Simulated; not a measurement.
# Se2Cu3Cl2O6, PBEsol +U: a self-consistent calculation at fixed positions

Program: an electronic-structure code (development build), plane waves with its own PAW datasets. The cell is a slab in vacuum. It was generated, and needn't be a real material.

## Input

Lengths are in Å, energies in eV and positions fractional. Keys for the starting density, mixing and convergence are left out.

```yaml
crystal:
  lattice:
    - [5.50879, 0.0, 0.0]
    - [1.852443, 5.180747, 0.0]
    - [0.0, 0.0, 23.82996649]
  atoms:
    - { symbol: Se, position: [0.099041, 0.148448, 0.64330626], spin: 0.0 }
    - { symbol: Se, position: [0.337866, 0.26519, 0.49201035], spin: 0.0 }
    - { symbol: Cu, position: [0.007145, 0.078565, 0.41444618], spin: 1.0 }
    - { symbol: Cu, position: [0.464594, 0.460307, 0.35669375], spin: 1.0 }
    - { symbol: Cu, position: [0.691454, 0.671856, 0.47478326], spin: 1.0 }
    - { symbol: Cl, position: [0.611003, 0.532721, 0.61631927], spin: 0.0 }
    - { symbol: Cl, position: [0.869718, 0.84901, 0.53636292], spin: 0.0 }
    - { symbol: O, position: [0.710985, 0.1284, 0.37205534], spin: 0.0 }
    - { symbol: O, position: [0.034878, 0.398488, 0.46234443], spin: 0.0 }
    - { symbol: O, position: [0.37785, 0.983692, 0.46618662], spin: 0.0 }
    - { symbol: O, position: [0.178979, 0.725241, 0.37704322], spin: 0.0 }
    - { symbol: O, position: [0.488474, 0.469423, 0.46031768], spin: 0.0 }
    - { symbol: O, position: [0.671866, 0.644849, 0.38169299], spin: 0.0 }
kpoints:
  mp_grid: { grid: [4, 4, 1], shift: [0.0, 0.0, 0.0] }
magnetization:
  spin_polarized: true
scf:
  occupations: { method: fermi_dirac }
  lower_state_search: "off"
hamiltonian:
  pseudopotentials: { kind: paw }
  xc: pbesol
  hubbard:
    projectors: all-electron-ortho-atomic
    sites: [{ species: Cu, l: d, u_eff: 2.85 }]
efield:
  axis: 3
  dipole_correction: true
basis:
  ecutwfc: 420
```

## Result

- Free energy: -36081.3506 eV per cell, -2775.4885 eV per atom (its zero depends on the PAW datasets)
- Energy extrapolated to zero smearing: -36081.1724 eV per cell
- Valence electrons: 139
- k-points at the start of the run: 10
- Spin: collinear
- Total spin moment of the cell: about 3.6 μB

Electrons near each atom are the smooth valence density's integral over a sphere (radii in Å: Se 1.40, Cu 1.40, Cl 1.28, O 0.95). The spheres may overlap, only waves up to 11 Å⁻¹ are summed, and the values aren't ionic charges. The spin moments are the program's own, from other spheres that don't overlap.

| Atom | Electrons | Spin moment, μB |
|---|---|---|
| Se 1 | 14.36 | -1.15 |
| Se 2 | 16.76 | 0.01 |
| Cu 3 | 18.51 | 0.52 |
| Cu 4 | 19.11 | 0.54 |
| Cu 5 | 18.99 | 0.57 |
| Cl 6 | 5.95 | -0.16 |
| Cl 7 | 6.16 | 0.07 |
| O 8 | 5.42 | 0.72 |
| O 9 | 5.70 | 0.15 |
| O 10 | 5.81 | 0.11 |
| O 11 | 5.39 | 0.83 |
| O 12 | 5.66 | 0.20 |
| O 13 | 5.29 | 1.08 |

Long-wave Fourier components of the smooth valence density, as its integral over the cell times exp(-iG·r), in electrons:

| h k l | d, Å | Re | Im |
|---|---|---|---|
| 0 0 1 | 23.830 | -115 | -26.3 |
| 0 0 2 | 11.915 | 57.1 | 42.6 |
| 0 0 3 | 7.943 | -2.81 | -44.4 |
| 0 0 4 | 5.957 | -18.9 | 34.4 |
| 1 0 0 | 5.187 | -7.66 | -0.46 |
| 0 1 0 | 5.181 | -9.58 | -13.9 |
| 1 0 1 | 5.069 | 10.4 | 12.7 |
| 1 0 -1 | 5.069 | 2.40 | -15.5 |
| 0 1 1 | 5.062 | 11.0 | 20.1 |
| 0 1 -1 | 5.062 | 2.94 | -2.30 |
| 0 0 5 | 4.766 | 4.83 | -20.9 |
| 1 0 2 | 4.756 | -8.92 | -9.90 |
| 1 0 -2 | 4.756 | 0.52 | 20.0 |
| 0 1 2 | 4.751 | -5.37 | -9.90 |

This state isn't known to be the ground state.
